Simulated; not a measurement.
# Fe2Br2O2, PBE0: a self-consistent calculation at fixed positions

Program: an electronic-structure code (development build), plane waves with its own PAW datasets. The cell is a known structure type with other elements put in, at an estimated volume. It was generated, and needn't be a real material.

## Input

Lengths are in Å, energies in eV and positions fractional. Keys for the starting density, mixing and convergence are left out.

```yaml
crystal:
  lattice:
    - [3.92637578, 0.0, 0.0]
    - [0.0, 8.22357537, 0.0]
    - [0.0, 0.0, 3.42986574]
  atoms:
    - { symbol: Fe, position: [0.25, 0.11568, 0.75], spin: 4.0 }
    - { symbol: Fe, position: [0.75, 0.88432, 0.25], spin: -4.0 }
    - { symbol: Br, position: [0.25, 0.33003, 0.25] }
    - { symbol: Br, position: [0.75, 0.66997, 0.75] }
    - { symbol: O, position: [0.25, 0.95168, 0.25] }
    - { symbol: O, position: [0.75, 0.04832, 0.75] }
kpoints:
  mp_grid: { grid: [5, 3, 5], shift: [0, 0, 0] }
magnetization:
  spin_polarized: true
scf:
  occupations: { method: fermi_dirac }
hamiltonian:
  pseudopotentials: { kind: paw }
  xc: pbe0
basis:
  ecutwfc: 420
```

## Result

- Free energy: -15665.1332 eV per cell, -2610.8555 eV per atom (its zero depends on the PAW datasets)
- Energy extrapolated to zero smearing: -15665.1332 eV per cell
- Valence electrons: 58
- k-points at the start of the run: 18
- Spin: collinear
- Total spin moment of the cell: about 0.0 μB

Electrons near each atom are the smooth valence density's integral over a sphere (radii in Å: Fe 1.40, Br 1.40, O 0.95). The spheres may overlap, only waves up to 11 Å⁻¹ are summed, and the values aren't ionic charges. The spin moments are the program's own, from other spheres that don't overlap.

| Atom | Electrons | Spin moment, μB |
|---|---|---|
| Fe 1 | 15.24 | 3.99 |
| Fe 2 | 15.24 | -3.99 |
| Br 3 | 6.17 | 0.18 |
| Br 4 | 6.17 | -0.18 |
| O 5 | 5.70 | -0.02 |
| O 6 | 5.70 | 0.02 |

Long-wave Fourier components of the smooth valence density, as its integral over the cell times exp(-iG·r), in electrons:

| h k l | d, Å | Re | Im |
|---|---|---|---|
| 0 1 0 | 8.224 | 27.5 | 0.00 |
| 0 2 0 | 4.112 | 6.77 | 0.00 |
| 1 1 0 | 3.543 | -19.5 | 0.00 |
| 1 -1 0 | 3.543 | 19.5 | 0.00 |
| 0 1 1 | 3.166 | 12.4 | 0.00 |
| 0 1 -1 | 3.166 | -12.4 | 0.00 |
| 1 2 0 | 2.840 | -12.2 | 0.00 |
| 1 -2 0 | 2.840 | 12.2 | 0.00 |
| 0 3 0 | 2.741 | -2.18 | 0.00 |
| 0 2 1 | 2.634 | 28.8 | 0.00 |
| 0 2 -1 | 2.634 | -28.8 | 0.00 |
| 1 0 1 | 2.583 | 8.15 | 0.00 |
| 1 0 -1 | 2.583 | -8.15 | 0.00 |
| 1 1 1 | 2.464 | 9.02 | 0.00 |

This state isn't known to be the ground state. A hybrid can settle in a wrong state on a partly filled d or f shell, so these values are doubtful.
